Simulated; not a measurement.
# O3CoNd, r2SCAN +U: a self-consistent calculation at fixed positions

Program: an electronic-structure code (development build), plane waves with its own PAW datasets. The cell matches entry 4124854 of the Crystallography Open Database, at 1.005 times its volume per atom.

## Input

Lengths are in Å, energies in eV and positions fractional. Keys for the starting density, mixing and convergence are left out.

```yaml
crystal:
  lattice:
    - [3.776322, 0.0, 0.0]
    - [0.0, 3.776322, 0.0]
    - [0.0, 0.0, 3.776322]
  atoms:
    - { symbol: O, position: [0.5, 0.5, 0.0] }
    - { symbol: O, position: [0.0, 0.5, 0.5] }
    - { symbol: O, position: [0.5, 0.0, 0.5] }
    - { symbol: Co, position: [0.5, 0.5, 0.5], spin: 3.0 }
    - { symbol: Nd, position: [0.0, 0.0, 0.0], spin: 3.0 }
kpoints:
  mp_grid: { grid: [5, 5, 5], shift: [0.0, 0.0, 0.0] }
magnetization:
  spin_polarized: true
scf:
  occupations: { method: gaussian, width: 0.0113 }
hamiltonian:
  pseudopotentials: { kind: paw }
  xc: r2scan
  hubbard:
    projectors: all-electron-ortho-atomic
    sites:
      - { species: Co, l: d, u_eff: 2.77 }
      - { species: Nd, l: f, u_eff: 2.41 }
    double_counting: amf
basis:
  ecutwfc: 500
```

## Result

- Free energy: -14190.5389 eV per cell, -2838.1078 eV per atom (its zero depends on the PAW datasets)
- Energy extrapolated to zero smearing: -14190.5389 eV per cell
- Valence electrons: 49
- k-points at the start of the run: 63 (the crystal's symmetry wasn't imposed)
- Spin: collinear
- Total spin moment of the cell: about 3.0 μB

Electrons near each atom are the smooth valence density's integral over a sphere (radii in Å: O 0.95, Co 1.39, Nd 1.40). The spheres may overlap, only waves up to 11 Å⁻¹ are summed, and the values aren't ionic charges. The spin moments are the program's own, from other spheres that don't overlap.

| Atom | Electrons | Spin moment, μB |
|---|---|---|
| O 1 | 5.78 | -0.01 |
| O 2 | 5.78 | -0.01 |
| O 3 | 5.78 | -0.01 |
| Co 4 | 18.02 | 0.00 |
| Nd 5 | 11.34 | 2.94 |

Long-wave Fourier components of the smooth valence density, as the integral over the cell of the density times exp(-iG·r), in electrons:

| h k l | d, Å | Re | Im |
|---|---|---|---|
| 0 0 1 | 3.776 | -10.4 | 0.00 |
| 0 1 0 | 3.776 | -10.4 | 0.00 |
| 1 0 0 | 3.776 | -10.4 | 0.00 |
| 0 1 1 | 2.670 | 13.0 | 0.00 |
| 0 1 -1 | 2.670 | 13.0 | 0.00 |
| 1 0 1 | 2.670 | 13.0 | 0.00 |
| 1 0 -1 | 2.670 | 13.0 | 0.00 |
| 1 1 0 | 2.670 | 13.0 | 0.00 |
| 1 -1 0 | 2.670 | 13.0 | 0.00 |
| 1 1 1 | 2.180 | 3.92 | 0.00 |
| 1 1 -1 | 2.180 | 3.93 | 0.00 |
| 1 -1 1 | 2.180 | 3.92 | 0.00 |
| 1 -1 -1 | 2.180 | 3.92 | 0.00 |
| 0 0 2 | 1.888 | 20.1 | 0.00 |

This state isn't known to be the ground state. An open f shell has many self-consistent states, and a run often ends in a higher one.
